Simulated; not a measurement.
# BrFeO2, r2SCAN0: a self-consistent calculation at fixed positions

Program: an electronic-structure code (development build), plane waves with its own PAW datasets. The cell is a known structure type with other elements put in, then strained and with its atoms displaced. It was generated, and needn't be a real material.

## Input

Lengths are in Å, energies in eV and positions fractional. Keys for the starting density, mixing and convergence are left out.

```yaml
crystal:
  lattice:
    - [4.0216, -0.040162, -0.087816]
    - [-0.040162, 4.017789, -0.017734]
    - [-0.076457, -0.01544, 3.571347]
  atoms:
    - { symbol: Br, position: [0.48906, 0.50577, 0.51973] }
    - { symbol: Fe, position: [0.9747, 0.025849, 0.019268], spin: 4.0 }
    - { symbol: O, position: [0.498838, 0.973735, 0.012329] }
    - { symbol: O, position: [0.005484, 0.544548, 0.003999] }
kpoints:
  mp_grid: { grid: [3, 3, 3], shift: [0, 0, 0] }
magnetization:
  spin_polarized: true
scf:
  occupations: { method: fermi_dirac }
hamiltonian:
  pseudopotentials: { kind: paw }
  xc: r2scan0
basis:
  ecutwfc: 500
```

## Result

The hybrid ran on the mesh above. Its free energy and density were then corrected to a 5×5×5 mesh, by adding the change that an r2SCAN run showed between the two meshes.

- Free energy: -8406.6745 eV per cell, -2101.6686 eV per atom (its zero depends on the PAW datasets)
- Valence electrons: 35
- k-points at the start of the run: 14
- Spin: collinear
- Total spin moment of the cell: about 8.8 μB

Electrons near each atom are the smooth valence density's integral over a sphere (radii in Å: Br 1.40, Fe 1.40, O 0.95). The spheres may overlap, only waves up to 11 Å⁻¹ are summed, and the values aren't ionic charges. The spin moments are the program's own, from other spheres that don't overlap.

| Atom | Electrons | Spin moment, μB |
|---|---|---|
| Br 1 | 5.87 | 0.86 |
| Fe 2 | 15.27 | 3.86 |
| O 3 | 5.56 | 0.85 |
| O 4 | 5.55 | 0.86 |

Long-wave Fourier components of the smooth valence density, as its integral over the cell times exp(-iG·r), in electrons:

| h k l | d, Å | Re | Im |
|---|---|---|---|
| 1 0 0 | 4.018 | 8.19 | 1.52 |
| 0 1 0 | 4.017 | 8.34 | 0.36 |
| 0 0 1 | 3.569 | 18.2 | -1.52 |
| 1 -1 0 | 2.870 | 4.20 | 3.27 |
| 1 1 0 | 2.812 | 4.74 | 0.70 |
| 1 0 -1 | 2.728 | 12.5 | 3.00 |
| 0 1 -1 | 2.680 | 12.8 | 1.78 |
| 0 1 1 | 2.656 | 12.4 | -1.68 |
| 1 0 1 | 2.613 | 12.5 | 0.34 |
| 1 -1 -1 | 2.264 | 0.31 | 3.04 |
| 1 1 -1 | 2.250 | 1.30 | 1.04 |
| 1 -1 1 | 2.211 | 1.17 | 1.89 |
| 1 1 1 | 2.170 | 1.44 | -0.20 |
| 2 0 0 | 2.009 | 14.6 | 2.54 |

This state isn't known to be the ground state. A hybrid can settle in a wrong state on a partly filled d or f shell, so these values are doubtful.
